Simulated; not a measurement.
# B4Ni2C4, r2SCAN: a self-consistent calculation at fixed positions

Program: an electronic-structure code (development build), plane waves with its own PAW datasets. The cell is a known structure type with other elements put in, at an estimated volume. It was generated, and needn't be a real material.

## Input

Lengths are in Å, energies in eV and positions fractional. Keys for the starting density, mixing and convergence are left out.

```yaml
crystal:
  lattice:
    - [4.838561, 0.0, 0.0]
    - [0.0, 4.838561, 0.0]
    - [0.0, 0.0, 3.181461]
  atoms:
    - { symbol: B, position: [0.3624, 0.8624, 0.5] }
    - { symbol: B, position: [0.1376, 0.3624, 0.5] }
    - { symbol: B, position: [0.6376, 0.1376, 0.5] }
    - { symbol: B, position: [0.8624, 0.6376, 0.5] }
    - { symbol: Ni, position: [0.0, 0.0, 0.0] }
    - { symbol: Ni, position: [0.5, 0.5, 0.0] }
    - { symbol: C, position: [0.1619, 0.6619, 0.5] }
    - { symbol: C, position: [0.3381, 0.1619, 0.5] }
    - { symbol: C, position: [0.8381, 0.3381, 0.5] }
    - { symbol: C, position: [0.6619, 0.8381, 0.5] }
kpoints:
  mp_grid: { grid: [4, 4, 6], shift: [0.0, 0.0, 0.5] }
magnetization:
  spin_polarized: false
scf:
  occupations: { method: fermi_dirac }
  lower_state_search: "off"
hamiltonian:
  pseudopotentials: { kind: paw }
  xc: r2scan
basis:
  ecutwfc: 500
```

## Result

- Free energy: -13314.1912 eV per cell, -1331.4191 eV per atom (its zero depends on the PAW datasets)
- Energy extrapolated to zero smearing: -13314.1021 eV per cell
- Valence electrons: 64
- k-points at the start of the run: 18
- Spin: not polarised

Electrons near each atom are the smooth valence density's integral over a sphere (radii in Å: B 1.15, Ni 1.38, C 1.06). The spheres may overlap, only waves up to 11 Å⁻¹ are summed, and the values aren't ionic charges.

| Atom | Electrons |
|---|---|
| B 1 | 4.74 |
| B 2 | 4.74 |
| B 3 | 4.74 |
| B 4 | 4.74 |
| Ni 5 | 17.49 |
| Ni 6 | 17.49 |
| C 7 | 4.79 |
| C 8 | 4.79 |
| C 9 | 4.79 |
| C 10 | 4.79 |

Long-wave Fourier components of the smooth valence density, as its integral over the cell times exp(-iG·r), in electrons:

| h k l | d, Å | Re | Im |
|---|---|---|---|
| 1 1 0 | 3.421 | 23.0 | 0.00 |
| 1 -1 0 | 3.421 | 23.0 | 0.00 |
| 0 0 1 | 3.182 | 11.2 | 0.00 |
| 0 2 0 | 2.419 | 20.1 | 0.00 |
| 2 0 0 | 2.419 | 20.1 | 0.00 |
| 1 1 1 | 2.330 | 27.1 | 0.00 |
| 1 1 -1 | 2.330 | 27.1 | 0.00 |
| 1 -1 1 | 2.330 | 27.1 | 0.00 |
| 1 -1 -1 | 2.330 | 27.1 | 0.00 |
| 1 2 0 | 2.164 | -2.58 | 0.00 |
| 1 -2 0 | 2.164 | 2.58 | 0.00 |
| 2 1 0 | 2.164 | 2.58 | 0.00 |
| 2 -1 0 | 2.164 | -2.58 | 0.00 |
| 0 2 1 | 1.926 | 23.1 | 0.00 |

This state isn't known to be the ground state.
